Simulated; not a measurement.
# Pb2O7N2F2, r2SCAN: a self-consistent calculation at fixed positions

Program: an electronic-structure code (development build), plane waves with its own PAW datasets. The cell is a slab in vacuum. It was generated, and needn't be a real material.

## Input

Lengths are in Å, energies in eV and positions fractional. Keys for the starting density, mixing and convergence are left out.

```yaml
crystal:
  lattice:
    - [4.840042, 0.0, 0.0]
    - [-0.15709, -5.243021, 0.0]
    - [0.0, 0.0, 19.369094]
  atoms:
    - { symbol: Pb, position: [0.230762, 0.017648, 0.100503] }
    - { symbol: Pb, position: [0.208635, 0.089951, 0.281762] }
    - { symbol: O, position: [0.41237, 0.534745, 0.102636] }
    - { symbol: O, position: [0.391868, 0.582055, 0.281123] }
    - { symbol: O, position: [0.736156, 0.307446, 0.049388] }
    - { symbol: O, position: [0.695747, 0.817531, 0.334989] }
    - { symbol: O, position: [0.742796, 0.722374, 0.048369] }
    - { symbol: O, position: [0.700662, 0.386586, 0.33416] }
    - { symbol: "N", position: [0.631465, 0.527991, 0.067969] }
    - { symbol: "N", position: [0.601039, 0.601137, 0.315659] }
    - { symbol: F, position: [0.001811, 0.79301, 0.190229] }
    - { symbol: F, position: [0.993569, 0.308803, 0.193542] }
    - { symbol: O, position: [0.519128, 0.063156, 0.192218] }
kpoints:
  mp_grid: { grid: [4, 4, 1], shift: [0.0, 0.0, 0.0] }
magnetization:
  spin_polarized: false
scf:
  occupations: { method: methfessel_paxton, width: 0.0344 }
  lower_state_search: "off"
hamiltonian:
  pseudopotentials: { kind: paw }
  xc: r2scan
basis:
  ecutwfc: 500
```

## Result

- Free energy: -30194.5099 eV per cell, -2322.6546 eV per atom (its zero depends on the PAW datasets)
- Energy extrapolated to zero smearing: -30194.5089 eV per cell
- Valence electrons: 94
- k-points at the start of the run: 10
- Spin: not polarised

Electrons near each atom are the smooth valence density's integral over a sphere (radii in Å: Pb 1.40, O 0.95, N 1.02, F 0.96). The spheres may overlap, only waves up to 11 Å⁻¹ are summed, and the values aren't ionic charges.

| Atom | Electrons |
|---|---|
| Pb 1 | 11.75 |
| Pb 2 | 11.74 |
| O 3 | 5.94 |
| O 4 | 6.04 |
| O 5 | 5.79 |
| O 6 | 5.91 |
| O 7 | 6.07 |
| O 8 | 5.87 |
| N 9 | 6.68 |
| N 10 | 6.70 |
| F 11 | 6.62 |
| F 12 | 6.60 |
| O 13 | 5.37 |

Long-wave Fourier components of the smooth valence density, as its integral over the cell times exp(-iG·r), in electrons:

| h k l | d, Å | Re | Im |
|---|---|---|---|
| 0 0 1 | 19.369 | 26.9 | -70.0 |
| 0 0 2 | 9.684 | -22.7 | -20.4 |
| 0 0 3 | 6.456 | 10.4 | -5.17 |
| 0 1 0 | 5.243 | 2.33 | -0.33 |
| 0 1 1 | 5.061 | -0.12 | -5.12 |
| 0 1 -1 | 5.061 | 2.11 | 3.60 |
| 0 0 4 | 4.842 | -2.80 | -28.8 |
| 1 0 0 | 4.838 | -7.05 | 0.46 |
| 1 0 1 | 4.694 | -4.37 | 2.60 |
| 1 0 -1 | 4.694 | 4.99 | -4.33 |
| 0 1 2 | 4.611 | -9.06 | -2.74 |
| 0 1 -2 | 4.611 | -4.76 | 8.00 |
| 1 0 2 | 4.328 | -12.2 | 6.31 |
| 1 0 -2 | 4.328 | 5.20 | 16.6 |

This state isn't known to be the ground state.
